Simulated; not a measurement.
# Rh3B2Tm, PBEsol: a self-consistent calculation at fixed positions

Program: an electronic-structure code (development build), plane waves with its own PAW datasets. The cell is a known structure type with other elements put in, at an estimated volume. It was generated, and needn't be a real material.

## Input

Lengths are in Å, energies in eV and positions fractional. Keys for the starting density, mixing and convergence are left out.

```yaml
crystal:
  lattice:
    - [5.38236606, 0.0, 0.0]
    - [2.69118303, -4.66370864, 0.0]
    - [0.04883812, 0.0, -3.11612681]
  atoms:
    - { symbol: Rh, position: [0.5, 0.5, 0.5] }
    - { symbol: Rh, position: [0.0, 0.5, 0.5] }
    - { symbol: B, position: [0.336, 0.328, 0.0] }
    - { symbol: B, position: [0.664, 0.672, 0.0] }
    - { symbol: Tm, position: [0.0, 0.0, 0.0] }
    - { symbol: Rh, position: [0.5, 0.0, 0.5] }
kpoints:
  mp_grid: { grid: [4, 4, 6], shift: [0.0, 0.0, 0.0] }
magnetization:
  spin_polarized: false
scf:
  occupations: { method: gaussian, width: 0.0289 }
  lower_state_search: "off"
hamiltonian:
  pseudopotentials: { kind: paw }
  xc: pbesol
basis:
  ecutwfc: 420
```

## Result

- Free energy: -32120.6798 eV per cell, -5353.4466 eV per atom (its zero depends on the PAW datasets)
- Energy extrapolated to zero smearing: -32120.6720 eV per cell
- Valence electrons: 80
- k-points at the start of the run: 34
- Spin: not polarised

Electrons near each atom are the smooth valence density's integral over a sphere (radii in Å: Rh 1.40, B 1.15, Tm 1.40). The spheres may overlap, only waves up to 11 Å⁻¹ are summed, and the values aren't ionic charges.

| Atom | Electrons |
|---|---|
| Rh 1 | 16.68 |
| Rh 2 | 16.68 |
| B 3 | 2.98 |
| B 4 | 2.98 |
| Tm 5 | 20.95 |
| Rh 6 | 16.72 |

Long-wave Fourier components of the smooth valence density, as its integral over the cell times exp(-iG·r), in electrons:

| h k l | d, Å | Re | Im |
|---|---|---|---|
| 0 1 0 | 4.664 | 3.28 | 0.00 |
| 1 0 0 | 4.661 | 3.09 | 0.00 |
| 1 1 0 | 4.661 | 3.09 | 0.00 |
| 0 0 1 | 3.116 | -14.1 | 0.00 |
| 1 2 0 | 2.692 | 7.08 | 0.00 |
| 1 -1 0 | 2.692 | 7.08 | 0.00 |
| 2 1 0 | 2.691 | 7.08 | 0.00 |
| 1 0 1 | 2.607 | 22.7 | 0.00 |
| 1 1 1 | 2.607 | 22.7 | 0.00 |
| 0 1 1 | 2.591 | 22.7 | 0.00 |
| 0 1 -1 | 2.591 | 22.7 | 0.00 |
| 1 0 -1 | 2.575 | 22.5 | 0.00 |
| 1 1 -1 | 2.575 | 22.5 | 0.00 |
| 0 2 0 | 2.332 | 37.0 | 0.00 |

This state isn't known to be the ground state.
